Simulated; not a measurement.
# C2O4, a composed functional: a self-consistent calculation at fixed positions

Program: an electronic-structure code (development build), plane waves with its own PAW datasets. The cell is a known structure type with other elements put in, at an estimated volume. It was generated, and needn't be a real material.

## Input

Lengths are in Å, energies in eV and positions fractional. Keys for the starting density, mixing and convergence are left out.

```yaml
crystal:
  lattice:
    - [3.716063, 0.0, 0.0]
    - [0.0, 4.53989, 0.0]
    - [0.0, 0.0, 2.756328]
  atoms:
    - { symbol: C, position: [0.0, 0.0, 0.0] }
    - { symbol: C, position: [0.5, 0.5, 0.5] }
    - { symbol: O, position: [0.133, 0.4156, 0.0] }
    - { symbol: O, position: [0.867, 0.5844, 0.0] }
    - { symbol: O, position: [0.633, 0.0844, 0.5] }
    - { symbol: O, position: [0.367, 0.9156, 0.5] }
kpoints:
  mp_grid: { grid: [5, 4, 6], shift: [0.5, 0.5, 0.0] }
magnetization:
  spin_polarized: false
scf:
  occupations: { method: fermi_dirac, width: 0.0112 }
  lower_state_search: "off"
hamiltonian:
  pseudopotentials: { kind: paw }
  xc: { exchange: r2scan, correlation: pbe }
basis:
  ecutwfc: 500
```

## Result

- Free energy: -2754.3950 eV per cell, -459.0658 eV per atom (its zero depends on the PAW datasets)
- Energy extrapolated to zero smearing: -2754.3950 eV per cell
- Valence electrons: 32
- k-points at the start of the run: 24
- Spin: not polarised

Electrons near each atom are the smooth valence density's integral over a sphere (radii in Å: C 1.06, O 0.95). The spheres may overlap, only waves up to 11 Å⁻¹ are summed, and the values aren't ionic charges.

| Atom | Electrons |
|---|---|
| C 1 | 3.15 |
| C 2 | 3.15 |
| O 3 | 6.02 |
| O 4 | 6.02 |
| O 5 | 6.02 |
| O 6 | 6.02 |

Long-wave Fourier components of the smooth valence density, as its integral over the cell times exp(-iG·r), in electrons:

| h k l | d, Å | Re | Im |
|---|---|---|---|
| 1 1 0 | 2.876 | -5.43 | 0.00 |
| 1 -1 0 | 2.876 | -5.43 | 0.00 |
| 0 1 1 | 2.356 | -9.15 | 0.00 |
| 0 1 -1 | 2.356 | -9.15 | 0.00 |
| 0 2 0 | 2.270 | 9.22 | 0.00 |
| 1 0 1 | 2.214 | 11.4 | 0.00 |
| 1 0 -1 | 2.214 | 11.4 | 0.00 |
| 1 1 1 | 1.990 | -4.43 | 0.00 |
| 1 1 -1 | 1.990 | -4.43 | 0.00 |
| 1 -1 1 | 1.990 | 4.43 | 0.00 |
| 1 -1 -1 | 1.990 | 4.43 | 0.00 |
| 1 2 0 | 1.937 | 7.63 | 0.00 |
| 1 -2 0 | 1.937 | -7.63 | 0.00 |
| 2 0 0 | 1.858 | 0.23 | 0.00 |

This state isn't known to be the ground state.
